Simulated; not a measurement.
# Rh4Ho2, HSE06: a self-consistent calculation at fixed positions

Program: an electronic-structure code (development build), plane waves with its own PAW datasets. The cell matches entry 1522391 of the Crystallography Open Database, at 0.998 times its volume per atom.

## Input

Lengths are in Å, energies in eV and positions fractional. Keys for the starting density, mixing and convergence are left out.

```yaml
crystal:
  lattice:
    - [0.0, 3.710038, 3.710038]
    - [3.710038, 0.0, 3.710038]
    - [3.710038, 3.710038, 0.0]
  atoms:
    - { symbol: Rh, position: [0.625, 0.625, 0.625], spin: 1.0 }
    - { symbol: Rh, position: [0.125, 0.625, 0.625], spin: 1.0 }
    - { symbol: Rh, position: [0.625, 0.625, 0.125], spin: 1.0 }
    - { symbol: Rh, position: [0.625, 0.125, 0.625], spin: 1.0 }
    - { symbol: Ho, position: [0.0, 0.0, 0.0], spin: 4.0 }
    - { symbol: Ho, position: [0.25, 0.25, 0.25], spin: 4.0 }
kpoints:
  mp_grid: { grid: [3, 3, 3], shift: [0, 0, 0] }
magnetization:
  spin_polarized: true
scf:
  occupations: { method: fermi_dirac }
hamiltonian:
  pseudopotentials: { kind: paw }
  xc: hse06
basis:
  ecutwfc: 420
```

## Result

The hybrid ran on the mesh above. Its free energy and density were then corrected to a 4×4×4 mesh, by adding the change that a PBE run showed between the two meshes.

- Free energy: -48263.5089 eV per cell, -8043.9182 eV per atom (its zero depends on the PAW datasets)
- Valence electrons: 110
- Spin: collinear
- Total spin moment of the cell: about 7.6 μB

Electrons near each atom are the smooth valence density's integral over a sphere (radii in Å: Rh 1.40, Ho 1.40). The spheres may overlap, only waves up to 11 Å⁻¹ are summed, and the values aren't ionic charges. The spin moments are the program's own, from other spheres that don't overlap.

| Atom | Electrons | Spin moment, μB |
|---|---|---|
| Rh 1 | 16.53 | -0.12 |
| Rh 2 | 16.53 | -0.14 |
| Rh 3 | 16.53 | -0.13 |
| Rh 4 | 16.53 | -0.13 |
| Ho 5 | 18.85 | 4.07 |
| Ho 6 | 18.85 | 4.07 |

Long-wave Fourier components of the smooth valence density, as its integral over the cell times exp(-iG·r), in electrons:

| h k l | d, Å | Re | Im |
|---|---|---|---|
| 0 0 1 | 4.284 | -2.71 | 2.71 |
| 0 1 0 | 4.284 | -2.71 | 2.71 |
| 1 0 0 | 4.284 | -2.71 | 2.71 |
| 1 1 1 | 4.284 | -2.71 | -2.71 |
| 0 1 -1 | 2.623 | 24.0 | 0.00 |
| 1 0 -1 | 2.623 | 24.0 | 0.00 |
| 1 1 2 | 2.623 | 24.0 | 0.00 |
| 1 2 1 | 2.623 | 24.0 | 0.00 |
| 1 -1 0 | 2.623 | 24.0 | 0.00 |
| 2 1 1 | 2.623 | 24.0 | 0.00 |
| 0 1 2 | 2.237 | 21.6 | 21.6 |
| 0 2 1 | 2.237 | 21.6 | 21.6 |
| 1 0 2 | 2.237 | 21.6 | 21.6 |
| 1 1 -1 | 2.237 | 21.6 | -21.6 |

This state isn't known to be the ground state. A hybrid can settle in a wrong state on a partly filled d or f shell, so these values are doubtful.
